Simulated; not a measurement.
# Ca2Zn2Sn2Pb2O2N, a composed functional: a self-consistent calculation at fixed positions

Program: an electronic-structure code (development build), plane waves with its own PAW datasets. The cell is a stack of two films. It was generated, and needn't be a real material.

## Input

Lengths are in Å, energies in eV and positions fractional. Keys for the starting density, mixing and convergence are left out.

```yaml
crystal:
  lattice:
    - [4.954322, 0.00996, -0.001572]
    - [0.014424, 7.161012, 0.010336]
    - [-0.002317, 0.010521, 7.28116]
  atoms:
    - { symbol: Ca, position: [0.273582, 0.131042, 0.298796] }
    - { symbol: Ca, position: [0.254829, 0.64432, 0.310713] }
    - { symbol: Zn, position: [0.707347, 0.916613, 0.454896] }
    - { symbol: Zn, position: [0.795251, 0.411589, 0.109513] }
    - { symbol: Sn, position: [0.677912, 0.32814, 0.488713] }
    - { symbol: Sn, position: [0.789989, 0.846396, 0.070575] }
    - { symbol: Pb, position: [0.743365, 0.173748, 0.883425] }
    - { symbol: Pb, position: [0.834112, 0.699056, 0.680056] }
    - { symbol: O, position: [0.017352, 0.940702, 0.803579] }
    - { symbol: O, position: [0.522793, 0.93043, 0.798682] }
    - { symbol: "N", position: [0.371276, 0.447145, 0.754418] }
kpoints:
  mp_grid: { grid: [4, 3, 3], shift: [0.0, 0.5, 0.5] }
magnetization:
  spin_polarized: false
scf:
  occupations: { method: fermi_dirac, width: 0.029 }
  lower_state_search: "off"
hamiltonian:
  pseudopotentials: { kind: paw }
  xc: { exchange: r2scan, correlation: pbe }
basis:
  ecutwfc: 500
```

## Result

- Free energy: -47719.9424 eV per cell, -4338.1766 eV per atom (its zero depends on the PAW datasets)
- Energy extrapolated to zero smearing: -47719.9348 eV per cell
- Valence electrons: 117
- k-points at the start of the run: 19
- Spin: not polarised

Electrons near each atom are the smooth valence density's integral over a sphere (radii in Å: Ca 1.40, Zn 1.40, Sn 1.40, Pb 1.40, O 0.95, N 1.02). The spheres may overlap, only waves up to 11 Å⁻¹ are summed, and the values aren't ionic charges.

| Atom | Electrons |
|---|---|
| Ca 1 | 8.40 |
| Ca 2 | 8.34 |
| Zn 3 | 11.37 |
| Zn 4 | 11.21 |
| Sn 5 | 12.22 |
| Sn 6 | 12.21 |
| Pb 7 | 12.17 |
| Pb 8 | 12.10 |
| O 9 | 5.62 |
| O 10 | 5.56 |
| N 11 | 4.29 |

Long-wave Fourier components of the smooth valence density, as its integral over the cell times exp(-iG·r), in electrons:

| h k l | d, Å | Re | Im |
|---|---|---|---|
| 0 0 1 | 7.281 | -1.50 | 2.36 |
| 0 1 0 | 7.161 | 9.82 | 3.16 |
| 0 1 1 | 5.113 | -0.01 | 4.07 |
| 0 1 -1 | 5.098 | 8.08 | -7.42 |
| 1 0 0 | 4.954 | -1.43 | 42.4 |
| 1 0 -1 | 4.097 | 19.7 | 5.40 |
| 1 0 1 | 4.095 | -0.88 | 6.69 |
| 1 1 0 | 4.082 | -0.28 | 15.2 |
| 1 -1 0 | 4.067 | -0.77 | -3.58 |
| 0 0 2 | 3.641 | -1.82 | 6.39 |
| 0 2 0 | 3.580 | -3.96 | 17.6 |
| 1 1 1 | 3.562 | -5.63 | -2.78 |
| 1 1 -1 | 3.559 | 11.1 | -5.64 |
| 1 -1 -1 | 3.554 | -1.46 | -1.89 |

This state isn't known to be the ground state.
